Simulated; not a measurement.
# Hg4O2, r2SCANh: a self-consistent calculation at fixed positions

Program: an electronic-structure code (development build), plane waves with its own PAW datasets. The cell is a known structure type with other elements put in, then strained and with its atoms displaced. It was generated, and needn't be a real material.

## Input

Lengths are in Å, energies in eV and positions fractional. Keys for the starting density, mixing and convergence are left out.

```yaml
crystal:
  lattice:
    - [1.626732, 2.849042, 0.100606]
    - [-1.639987, 2.856695, 0.073918]
    - [0.100161, -1.540439, 11.413341]
  atoms:
    - { symbol: Hg, position: [0.294023, 0.320285, 0.874303] }
    - { symbol: Hg, position: [0.700535, 0.706675, 0.142559] }
    - { symbol: Hg, position: [0.145478, 0.137236, 0.365349] }
    - { symbol: Hg, position: [0.896275, 0.847008, 0.637533] }
    - { symbol: O, position: [0.476567, 0.381994, 0.250538] }
    - { symbol: O, position: [0.605774, 0.603339, 0.745527] }
kpoints:
  mp_grid: { grid: [4, 4, 1], shift: [0, 0, 0] }
magnetization:
  spin_polarized: false
scf:
  occupations: { method: fermi_dirac, width: 0.0603 }
hamiltonian:
  pseudopotentials: { kind: paw }
  xc: r2scanh
basis:
  ecutwfc: 500
```

## Result

The hybrid ran on the mesh above. Its free energy and density were then corrected to a 6×6×2 mesh, by adding the change that an r2SCAN run showed between the two meshes.

- Free energy: -56436.7140 eV per cell, -9406.1190 eV per atom (its zero depends on the PAW datasets)
- Valence electrons: 92
- k-points at the start of the run: 10
- Spin: not polarised

Electrons near each atom are the smooth valence density's integral over a sphere (radii in Å: Hg 1.40, O 0.95). The spheres may overlap, only waves up to 11 Å⁻¹ are summed, and the values aren't ionic charges.

| Atom | Electrons |
|---|---|
| Hg 1 | 18.50 |
| Hg 2 | 18.63 |
| Hg 3 | 18.58 |
| Hg 4 | 18.61 |
| O 5 | 5.70 |
| O 6 | 5.65 |

Long-wave Fourier components of the smooth valence density, as its integral over the cell times exp(-iG·r), in electrons:

| h k l | d, Å | Re | Im |
|---|---|---|---|
| 0 0 1 | 11.454 | 0.14 | -1.12 |
| 0 0 2 | 5.727 | -19.7 | 0.26 |
| 0 0 3 | 3.818 | 1.38 | 3.14 |
| 0 0 4 | 2.864 | -37.3 | 6.21 |
| 1 1 0 | 2.839 | -18.1 | 0.71 |
| 0 1 0 | 2.834 | -0.31 | 1.11 |
| 1 0 0 | 2.828 | 2.23 | -0.33 |
| 1 1 -1 | 2.825 | 10.3 | 0.33 |
| 0 1 -1 | 2.795 | -11.8 | 1.15 |
| 1 0 -1 | 2.769 | -16.2 | -2.58 |
| 1 0 1 | 2.722 | -13.8 | 3.54 |
| 0 1 1 | 2.710 | -17.5 | -2.70 |
| 1 1 1 | 2.691 | -30.0 | 2.62 |
| 1 1 -2 | 2.655 | -9.51 | 2.79 |

This state isn't known to be the ground state.
